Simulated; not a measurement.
# Si2Ir2Mo, r2SCAN0: a self-consistent calculation at fixed positions

Program: an electronic-structure code (development build), plane waves with its own PAW datasets. The cell is a known structure type with other elements put in, then strained and with its atoms displaced. It was generated, and needn't be a real material.

## Input

Lengths are in Å, energies in eV and positions fractional. Keys for the starting density, mixing and convergence are left out.

```yaml
crystal:
  lattice:
    - [0.041692, 3.875122, -0.008529]
    - [3.879603, 0.041692, -0.036932]
    - [2.006369, 1.968966, -4.746647]
  atoms:
    - { symbol: Si, position: [0.386137, 0.358282, 0.236729] }
    - { symbol: Si, position: [0.617997, 0.597073, 0.749266] }
    - { symbol: Ir, position: [0.760668, 0.244337, 0.496208] }
    - { symbol: Ir, position: [0.253848, 0.799481, 0.49724] }
    - { symbol: Mo, position: [0.026111, 0.977337, 0.987654] }
kpoints:
  mp_grid: { grid: [3, 3, 2], shift: [0, 0, 0] }
magnetization:
  spin_polarized: false
scf:
  occupations: { method: fermi_dirac }
hamiltonian:
  pseudopotentials: { kind: paw }
  xc: r2scan0
basis:
  ecutwfc: 500
```

## Result

The hybrid ran on the mesh above. Its free energy and density were then corrected to a 5×5×4 mesh, by adding the change that an r2SCAN run showed between the two meshes.

- Free energy: -30134.0611 eV per cell, -6026.8122 eV per atom (its zero depends on the PAW datasets)
- Valence electrons: 56
- k-points at the start of the run: 10
- Spin: not polarised

Electrons near each atom are the smooth valence density's integral over a sphere (radii in Å: Si 1.40, Ir 1.40, Mo 1.40). The spheres may overlap, only waves up to 11 Å⁻¹ are summed, and the values aren't ionic charges.

| Atom | Electrons |
|---|---|
| Si 1 | 4.85 |
| Si 2 | 4.63 |
| Ir 3 | 16.74 |
| Ir 4 | 16.81 |
| Mo 5 | 12.30 |

Long-wave Fourier components of the smooth valence density, as its integral over the cell times exp(-iG·r), in electrons:

| h k l | d, Å | Re | Im |
|---|---|---|---|
| 0 0 1 | 4.723 | -16.3 | 0.28 |
| 0 1 1 | 3.612 | 2.39 | 2.04 |
| 1 0 1 | 3.590 | 6.31 | -0.86 |
| 1 0 0 | 3.579 | 6.96 | -1.50 |
| 0 1 0 | 3.564 | 10.5 | 0.40 |
| 1 1 1 | 2.771 | -9.34 | 3.73 |
| 1 -1 0 | 2.712 | -9.52 | -4.02 |
| 0 1 2 | 2.468 | 9.24 | 1.68 |
| 1 0 2 | 2.449 | 6.90 | -0.02 |
| 1 0 -1 | 2.439 | 6.04 | -1.43 |
| 0 1 -1 | 2.422 | 3.85 | 0.89 |
| 1 1 2 | 2.408 | 20.7 | -1.45 |
| 1 1 0 | 2.373 | 20.3 | -2.89 |
| 1 -1 -1 | 2.363 | 19.9 | -1.05 |

This state isn't known to be the ground state.
